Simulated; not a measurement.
# PtCoF6, r2SCAN: a self-consistent calculation at fixed positions

Program: an electronic-structure code (development build), plane waves with its own PAW datasets. The cell is strained, with displaced atoms. It was generated, and needn't be a real material.

## Input

Lengths are in Å, energies in eV and positions fractional. Keys for the starting density, mixing and convergence are left out.

```yaml
crystal:
  lattice:
    - [5.011553, -0.039753, -0.042548]
    - [-2.540203, 4.466367, 0.05298]
    - [-0.016221, -2.930617, 4.560353]
  atoms:
    - { symbol: Pt, position: [0.00911, 0.996836, 0.996884] }
    - { symbol: Co, position: [0.504978, 0.997912, 0.498284] }
    - { symbol: F, position: [0.243192, 0.887219, 0.74258] }
    - { symbol: F, position: [0.878117, 0.111006, 0.754657] }
    - { symbol: F, position: [0.622097, 0.521208, 0.761097] }
    - { symbol: F, position: [0.755099, 0.115327, 0.25923] }
    - { symbol: F, position: [0.114069, 0.885731, 0.242414] }
    - { symbol: F, position: [0.365153, 0.493952, 0.259083] }
kpoints:
  mp_grid: { grid: [4, 5, 4], shift: [0.5, 0.0, 0.0] }
magnetization:
  spin_polarized: false
scf:
  occupations: { method: fermi_dirac, width: 0.0911 }
  lower_state_search: "off"
hamiltonian:
  pseudopotentials: { kind: paw }
  xc: r2scan
basis:
  ecutwfc: 500
```

## Result

- Free energy: -22521.9497 eV per cell, -2815.2437 eV per atom (its zero depends on the PAW datasets)
- Energy extrapolated to zero smearing: -22521.8834 eV per cell
- Valence electrons: 77
- k-points at the start of the run: 40
- Spin: not polarised

Electrons near each atom are the smooth valence density's integral over a sphere (radii in Å: Pt 1.40, Co 1.39, F 0.96). The spheres may overlap, only waves up to 11 Å⁻¹ are summed, and the values aren't ionic charges.

| Atom | Electrons |
|---|---|
| Pt 1 | 17.82 |
| Co 2 | 16.70 |
| F 3 | 6.79 |
| F 4 | 6.79 |
| F 5 | 6.74 |
| F 6 | 6.75 |
| F 7 | 6.81 |
| F 8 | 6.75 |

Long-wave Fourier components of the smooth valence density, as the integral over the cell of the density times exp(-iG·r), in electrons:

| h k l | d, Å | Re | Im |
|---|---|---|---|
| 0 0 1 | 4.581 | -0.66 | 0.11 |
| 1 -1 0 | 4.212 | 2.20 | 0.36 |
| 0 1 -1 | 4.212 | 0.16 | -0.04 |
| 1 0 0 | 4.127 | 0.17 | -0.41 |
| 0 1 0 | 3.757 | 32.1 | 1.01 |
| 1 0 -1 | 3.680 | 30.6 | -0.64 |
| 1 -1 1 | 3.666 | 31.4 | -1.17 |
| 1 -1 -1 | 2.736 | 17.4 | -2.72 |
| 0 1 -2 | 2.700 | 14.8 | 0.56 |
| 1 0 1 | 2.683 | 17.4 | -0.64 |
| 1 -2 1 | 2.568 | 8.33 | -1.75 |
| 1 1 -1 | 2.534 | 5.91 | -1.28 |
| 2 -1 0 | 2.505 | 6.17 | -2.46 |
| 0 1 1 | 2.353 | -3.63 | 0.39 |

This state isn't known to be the ground state. Spin polarisation was switched off, and a magnetic state may lie much lower.
